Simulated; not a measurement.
# Ca4C8, a composed functional: a self-consistent calculation at fixed positions

Program: an electronic-structure code (development build), plane waves with its own PAW datasets. The cell is a slab in vacuum. It was generated, and needn't be a real material.

## Input

Lengths are in Å, energies in eV and positions fractional. Keys for the starting density, mixing and convergence are left out.

```yaml
crystal:
  lattice:
    - [5.61536, 0.0, 0.0]
    - [0.033705, 8.000434, 0.0]
    - [0.0, 0.0, 16.355927]
  atoms:
    - { symbol: Ca, position: [0.249901, 0.852547, 0.214414] }
    - { symbol: Ca, position: [0.783045, 0.579014, 0.098873] }
    - { symbol: Ca, position: [0.270324, 0.324566, 0.202062] }
    - { symbol: Ca, position: [0.733411, 0.069158, 0.078802] }
    - { symbol: C, position: [0.950833, 0.813244, 0.032039] }
    - { symbol: C, position: [0.071487, 0.930167, 0.090434] }
    - { symbol: C, position: [0.852136, 0.832836, 0.14008] }
    - { symbol: C, position: [0.071912, 0.738734, 0.089031] }
    - { symbol: C, position: [0.605505, 0.321832, 0.140654] }
    - { symbol: C, position: [0.42098, 0.203814, 0.086801] }
    - { symbol: C, position: [0.5552, 0.343575, 0.035427] }
    - { symbol: C, position: [0.412745, 0.431435, 0.088099] }
kpoints:
  mp_grid: { grid: [3, 3, 1], shift: [0.5, 0.5, 0.0] }
magnetization:
  spin_polarized: false
scf:
  occupations: { method: methfessel_paxton, width: 0.0154 }
  lower_state_search: "off"
hamiltonian:
  pseudopotentials: { kind: paw }
  xc:
    exchange: { pbe: { weight: 1.0, kappa: 1.158, mu: 0.1622 } }
    correlation: pbe
basis:
  ecutwfc: 420
```

## Result

- Free energy: -9182.6798 eV per cell, -765.2233 eV per atom (its zero depends on the PAW datasets)
- Energy extrapolated to zero smearing: -9182.6795 eV per cell
- Valence electrons: 72
- k-points at the start of the run: 5
- Spin: not polarised

Electrons near each atom are the smooth valence density's integral over a sphere (radii in Å: Ca 1.40, C 1.06). The spheres may overlap, only waves up to 11 Å⁻¹ are summed, and the values aren't ionic charges.

| Atom | Electrons |
|---|---|
| Ca 1 | 8.51 |
| Ca 2 | 8.96 |
| Ca 3 | 8.87 |
| Ca 4 | 9.01 |
| C 5 | 4.51 |
| C 6 | 4.31 |
| C 7 | 3.95 |
| C 8 | 4.70 |
| C 9 | 4.08 |
| C 10 | 4.00 |
| C 11 | 4.30 |
| C 12 | 4.31 |

Long-wave Fourier components of the smooth valence density, as its integral over the cell times exp(-iG·r), in electrons:

| h k l | d, Å | Re | Im |
|---|---|---|---|
| 0 0 1 | 16.356 | 47.8 | -44.9 |
| 0 0 2 | 8.178 | 4.67 | -49.1 |
| 0 1 0 | 8.000 | 1.96 | 0.01 |
| 0 1 1 | 7.187 | 0.95 | -1.35 |
| 0 1 -1 | 7.187 | 0.86 | 0.88 |
| 0 1 2 | 5.719 | -0.29 | -0.24 |
| 0 1 -2 | 5.719 | 0.52 | -0.05 |
| 1 0 0 | 5.615 | -0.50 | 0.93 |
| 0 0 3 | 5.452 | -15.3 | -25.8 |
| 1 0 1 | 5.311 | -5.67 | 9.67 |
| 1 0 -1 | 5.311 | 5.92 | 8.24 |
| 1 0 2 | 4.629 | 6.52 | 17.4 |
| 1 0 -2 | 4.629 | -4.52 | 17.1 |
| 1 1 0 | 4.605 | 5.83 | 18.7 |

This state isn't known to be the ground state.
